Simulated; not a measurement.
# Rb2Sc2S4, PBE: a self-consistent calculation at fixed positions

Program: an electronic-structure code (development build), plane waves with its own PAW datasets. The cell is a slab in vacuum. It was generated, and needn't be a real material.

## Input

Lengths are in Å, energies in eV and positions fractional. Keys for the starting density, mixing and convergence are left out.

```yaml
crystal:
  lattice:
    - [3.721812, 0.0, 0.0]
    - [-0.135939, -7.926175, 0.0]
    - [0.0, 0.0, 22.44208399]
  atoms:
    - { symbol: Rb, position: [0.153607, 0.974819, 0.38645718] }
    - { symbol: Rb, position: [0.597357, 0.854213, 0.54326555] }
    - { symbol: Sc, position: [0.577344, 0.482121, 0.3924261] }
    - { symbol: Sc, position: [0.163747, 0.359111, 0.54218841] }
    - { symbol: S, position: [0.068386, 0.591935, 0.45290565] }
    - { symbol: S, position: [0.619184, 0.536103, 0.59900377] }
    - { symbol: S, position: [0.624637, 0.221186, 0.47086678] }
    - { symbol: S, position: [0.106168, 0.158975, 0.61354282] }
kpoints:
  mp_grid: { grid: [5, 3, 1], shift: [0.0, 0.5, 0.0] }
magnetization:
  spin_polarized: false
scf:
  occupations: { method: fermi_dirac }
hamiltonian:
  pseudopotentials: { kind: paw }
  xc: pbe
basis:
  ecutwfc: 420
efield:
  axis: 3
  dipole_correction: true
```

## Result

- Free energy: -14421.2560 eV per cell, -1802.6570 eV per atom (its zero depends on the PAW datasets)
- Energy extrapolated to zero smearing: -14421.1233 eV per cell
- Valence electrons: 64
- k-points at the start of the run: 8
- Spin: not polarised

Electrons near each atom are the smooth valence density's integral over a sphere (radii in Å: Rb 1.40, Sc 1.40, S 1.32). The spheres may overlap, only waves up to 11 Å⁻¹ are summed, and the values aren't ionic charges.

| Atom | Electrons |
|---|---|
| Rb 1 | 7.46 |
| Rb 2 | 7.50 |
| Sc 3 | 9.46 |
| Sc 4 | 9.70 |
| S 5 | 5.38 |
| S 6 | 5.18 |
| S 7 | 5.31 |
| S 8 | 5.16 |

Long-wave Fourier components of the smooth valence density, as its integral over the cell times exp(-iG·r), in electrons:

| h k l | d, Å | Re | Im |
|---|---|---|---|
| 0 0 1 | 22.442 | -54.8 | -2.68 |
| 0 0 2 | 11.221 | 32.2 | 2.85 |
| 0 1 0 | 7.926 | -9.73 | -7.20 |
| 0 0 3 | 7.481 | -7.27 | 0.02 |
| 0 1 1 | 7.474 | 11.3 | 7.11 |
| 0 1 -1 | 7.474 | 6.18 | 5.45 |
| 0 1 2 | 6.474 | -9.83 | -5.46 |
| 0 1 -2 | 6.474 | -2.44 | -2.72 |
| 0 0 4 | 5.611 | -9.97 | -4.61 |
| 0 1 3 | 5.440 | 5.46 | 3.40 |
| 0 1 -3 | 5.440 | -0.32 | 0.28 |
| 0 1 4 | 4.579 | 0.19 | -1.97 |
| 0 1 -4 | 4.579 | 1.99 | 0.84 |
| 0 0 5 | 4.488 | 15.3 | 8.95 |

This state isn't known to be the ground state.
